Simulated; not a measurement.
# Pt16Ti2, a composed functional: a self-consistent calculation at fixed positions

Program: an electronic-structure code (development build), plane waves with its own PAW datasets. The cell is a crystal's, with a point defect. It was generated, and needn't be a real material.

## Input

Lengths are in Å, energies in eV and positions fractional. Keys for the starting density, mixing and convergence are left out.

```yaml
crystal:
  lattice:
    - [-0.018223, -0.030172, 7.797204]
    - [4.077989, -4.123368, 1.955672]
    - [4.121946, 4.158213, -1.975107]
  atoms:
    - { symbol: Pt, position: [0.141326, 0.022118, 0.622803] }
    - { symbol: Pt, position: [0.672516, 0.983554, 0.644946] }
    - { symbol: Pt, position: [0.169427, 0.32323, 0.001505] }
    - { symbol: Pt, position: [0.691957, 0.353301, 0.027718] }
    - { symbol: Pt, position: [0.356062, 0.0088, 0.304635] }
    - { symbol: Pt, position: [0.833096, 0.942949, 0.320726] }
    - { symbol: Pt, position: [0.307137, 0.657033, 0.981251] }
    - { symbol: Pt, position: [0.85821, 0.65573, 0.011176] }
    - { symbol: Pt, position: [0.9738, 0.026908, 0.012236] }
    - { symbol: Ti, position: [0.534658, 0.02244, 0.043382] }
    - { symbol: Pt, position: [0.992861, 0.343679, 0.313761] }
    - { symbol: Pt, position: [0.486029, 0.356166, 0.314551] }
    - { symbol: Pt, position: [0.18262, 0.715825, 0.355528] }
    - { symbol: Pt, position: [0.624698, 0.704148, 0.281697] }
    - { symbol: Ti, position: [0.975882, 0.672581, 0.634381] }
    - { symbol: Pt, position: [0.477067, 0.692204, 0.663773] }
    - { symbol: Pt, position: [0.307717, 0.287551, 0.663943] }
    - { symbol: Pt, position: [0.820121, 0.308805, 0.636837] }
kpoints:
  mp_grid: { grid: [3, 3, 3], shift: [0.5, 0.5, 0.5] }
magnetization:
  spin_polarized: false
scf:
  occupations: { method: fermi_dirac }
  lower_state_search: "off"
hamiltonian:
  pseudopotentials: { kind: paw }
  xc:
    exchange: { pbe: { weight: 1.0, kappa: 0.955, mu: 0.1569 } }
    correlation: pbesol
basis:
  ecutwfc: 420
```

## Result

- Free energy: -204027.0753 eV per cell, -11334.8375 eV per atom (its zero depends on the PAW datasets)
- Energy extrapolated to zero smearing: -204026.8141 eV per cell
- Valence electrons: 312
- k-points at the start of the run: 14
- Spin: not polarised

Electrons near each atom are the smooth valence density's integral over a sphere (radii in Å: Pt 1.40, Ti 1.40). The spheres may overlap, only waves up to 11 Å⁻¹ are summed, and the values aren't ionic charges.

| Atom | Electrons |
|---|---|
| Pt 1 | 17.53 |
| Pt 2 | 17.24 |
| Pt 3 | 17.30 |
| Pt 4 | 17.36 |
| Pt 5 | 17.51 |
| Pt 6 | 17.67 |
| Pt 7 | 17.14 |
| Pt 8 | 17.35 |
| Pt 9 | 17.29 |
| Ti 10 | 11.60 |
| Pt 11 | 17.42 |
| Pt 12 | 17.26 |
| Pt 13 | 17.44 |
| Pt 14 | 17.64 |
| Ti 15 | 11.19 |
| Pt 16 | 17.10 |
| Pt 17 | 17.28 |
| Pt 18 | 17.11 |

Long-wave Fourier components of the smooth valence density, as its integral over the cell times exp(-iG·r), in electrons:

| h k l | d, Å | Re | Im |
|---|---|---|---|
| 1 0 0 | 7.031 | 3.74 | 1.19 |
| 0 0 1 | 5.846 | -3.19 | -21.6 |
| 0 1 0 | 5.797 | 7.29 | -1.53 |
| 1 0 -1 | 5.377 | 1.88 | 2.10 |
| 1 1 0 | 5.335 | 1.51 | -5.83 |
| 1 1 -1 | 4.517 | -1.54 | -0.41 |
| 0 1 -1 | 4.133 | -24.2 | -4.50 |
| 0 1 1 | 4.100 | -8.36 | -3.46 |
| 1 0 1 | 3.941 | 11.0 | 9.67 |
| 1 -1 0 | 3.927 | 7.61 | 12.2 |
| 1 -1 -1 | 3.543 | 10.5 | -0.54 |
| 1 1 1 | 3.541 | 1.78 | 6.11 |
| 2 1 -1 | 3.537 | 8.87 | 4.74 |
| 2 0 -1 | 3.527 | -4.56 | 16.6 |

This state isn't known to be the ground state.
